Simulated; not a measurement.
# CdBa2, PBE: a self-consistent calculation at fixed positions

Program: an electronic-structure code (development build), plane waves with its own PAW datasets. The cell is strained, with displaced atoms. It was generated, and needn't be a real material.

## Input

Lengths are in Å, energies in eV and positions fractional. Keys for the starting density, mixing and convergence are left out.

```yaml
crystal:
  lattice:
    - [-0.010847, 4.16595, -0.004153]
    - [4.158164, -0.010847, 0.005812]
    - [2.063318, 2.084939, -7.435573]
  atoms:
    - { symbol: Cd, position: [0.993327, 0.991533, 0.00112] }
    - { symbol: Ba, position: [0.363508, 0.358736, 0.268075] }
    - { symbol: Ba, position: [0.634737, 0.62364, 0.737734] }
kpoints:
  mp_grid: { grid: [5, 5, 3], shift: [0.0, 0.0, 0.5] }
magnetization:
  spin_polarized: false
scf:
  occupations: { method: fermi_dirac }
  lower_state_search: "off"
hamiltonian:
  pseudopotentials: { kind: paw }
  xc: pbe
basis:
  ecutwfc: 420
```

## Result

- Free energy: -20154.2379 eV per cell, -6718.0793 eV per atom (its zero depends on the PAW datasets)
- Energy extrapolated to zero smearing: -20154.1799 eV per cell
- Valence electrons: 40
- k-points at the start of the run: 38
- Spin: not polarised

Electrons near each atom are the smooth valence density's integral over a sphere (radii in Å: Cd 1.40, Ba 1.40). The spheres may overlap, only waves up to 11 Å⁻¹ are summed, and the values aren't ionic charges.

| Atom | Electrons |
|---|---|
| Cd 1 | 18.74 |
| Ba 2 | 7.36 |
| Ba 3 | 7.36 |

Long-wave Fourier components of the smooth valence density, as its integral over the cell times exp(-iG·r), in electrons:

| h k l | d, Å | Re | Im |
|---|---|---|---|
| 0 0 1 | 7.436 | 17.1 | -0.10 |
| 1 0 1 | 4.014 | 8.75 | 0.64 |
| 1 0 0 | 4.009 | 9.03 | 0.63 |
| 0 1 0 | 4.007 | 8.89 | 0.46 |
| 0 1 1 | 4.002 | 8.90 | 0.47 |
| 0 0 2 | 3.718 | 6.00 | 0.12 |
| 1 0 2 | 3.192 | 19.9 | 0.21 |
| 0 1 -1 | 3.190 | 19.9 | 1.28 |
| 1 0 -1 | 3.186 | 20.0 | 0.83 |
| 0 1 2 | 3.182 | 19.9 | 0.66 |
| 1 -1 0 | 2.951 | 19.9 | -0.48 |
| 1 1 1 | 2.935 | 19.8 | 1.45 |
| 1 -1 1 | 2.746 | 12.0 | -0.19 |
| 1 -1 -1 | 2.740 | 11.8 | -0.03 |

This state isn't known to be the ground state.
